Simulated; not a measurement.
# PtCs2Cl6, r2SCAN: a self-consistent calculation at fixed positions

Program: an electronic-structure code (development build), plane waves with its own PAW datasets. The cell is a known structure type with other elements put in, at an estimated volume. It was generated, and needn't be a real material.

## Input

Lengths are in Å, energies in eV and positions fractional. Keys for the starting density, mixing and convergence are left out.

```yaml
crystal:
  lattice:
    - [0.0, 5.171839, 5.171839]
    - [5.171839, 0.0, 5.171839]
    - [5.171839, 5.171839, 0.0]
  atoms:
    - { symbol: Pt, position: [0.0, 0.0, 0.0] }
    - { symbol: Cs, position: [0.25, 0.25, 0.25] }
    - { symbol: Cs, position: [0.75, 0.75, 0.75] }
    - { symbol: Cl, position: [0.765, 0.235, 0.235] }
    - { symbol: Cl, position: [0.235, 0.765, 0.235] }
    - { symbol: Cl, position: [0.235, 0.765, 0.765] }
    - { symbol: Cl, position: [0.765, 0.235, 0.765] }
    - { symbol: Cl, position: [0.235, 0.235, 0.765] }
    - { symbol: Cl, position: [0.765, 0.765, 0.235] }
kpoints:
  mp_grid: { grid: [3, 3, 3], shift: [0.0, 0.0, 0.0] }
magnetization:
  spin_polarized: false
scf:
  occupations: { method: methfessel_paxton, width: 0.0318 }
  lower_state_search: "off"
hamiltonian:
  pseudopotentials: { kind: paw }
  xc: r2scan
basis:
  ecutwfc: 500
```

## Result

- Free energy: -30423.1569 eV per cell, -3380.3508 eV per atom (its zero depends on the PAW datasets)
- Energy extrapolated to zero smearing: -30423.1569 eV per cell
- Valence electrons: 78
- k-points at the start of the run: 4
- Spin: not polarised

Electrons near each atom are the smooth valence density's integral over a sphere (radii in Å: Pt 1.40, Cs 1.40, Cl 1.28). The spheres may overlap, only waves up to 11 Å⁻¹ are summed, and the values aren't ionic charges.

| Atom | Electrons |
|---|---|
| Pt 1 | 16.79 |
| Cs 2 | 6.68 |
| Cs 3 | 6.68 |
| Cl 4 | 6.17 |
| Cl 5 | 6.17 |
| Cl 6 | 6.17 |
| Cl 7 | 6.17 |
| Cl 8 | 6.17 |
| Cl 9 | 6.17 |

Long-wave Fourier components of the smooth valence density, as its integral over the cell times exp(-iG·r), in electrons:

| h k l | d, Å | Re | Im |
|---|---|---|---|
| 0 1 0 | 5.972 | 18.8 | 0.00 |
| 1 0 0 | 5.972 | 18.8 | 0.00 |
| 0 0 1 | 5.972 | 18.8 | 0.00 |
| 1 1 1 | 5.972 | 18.8 | 0.00 |
| 0 1 1 | 5.172 | 14.1 | 0.00 |
| 1 0 1 | 5.172 | 14.1 | 0.00 |
| 1 1 0 | 5.172 | 14.1 | 0.00 |
| 1 -1 0 | 3.657 | 12.1 | 0.00 |
| 0 1 -1 | 3.657 | 12.1 | 0.00 |
| 1 0 -1 | 3.657 | 12.1 | 0.00 |
| 1 2 1 | 3.657 | 12.1 | 0.00 |
| 2 1 1 | 3.657 | 12.1 | 0.00 |
| 1 1 2 | 3.657 | 12.1 | 0.00 |
| 0 1 2 | 3.119 | 10.4 | 0.00 |

This state isn't known to be the ground state.
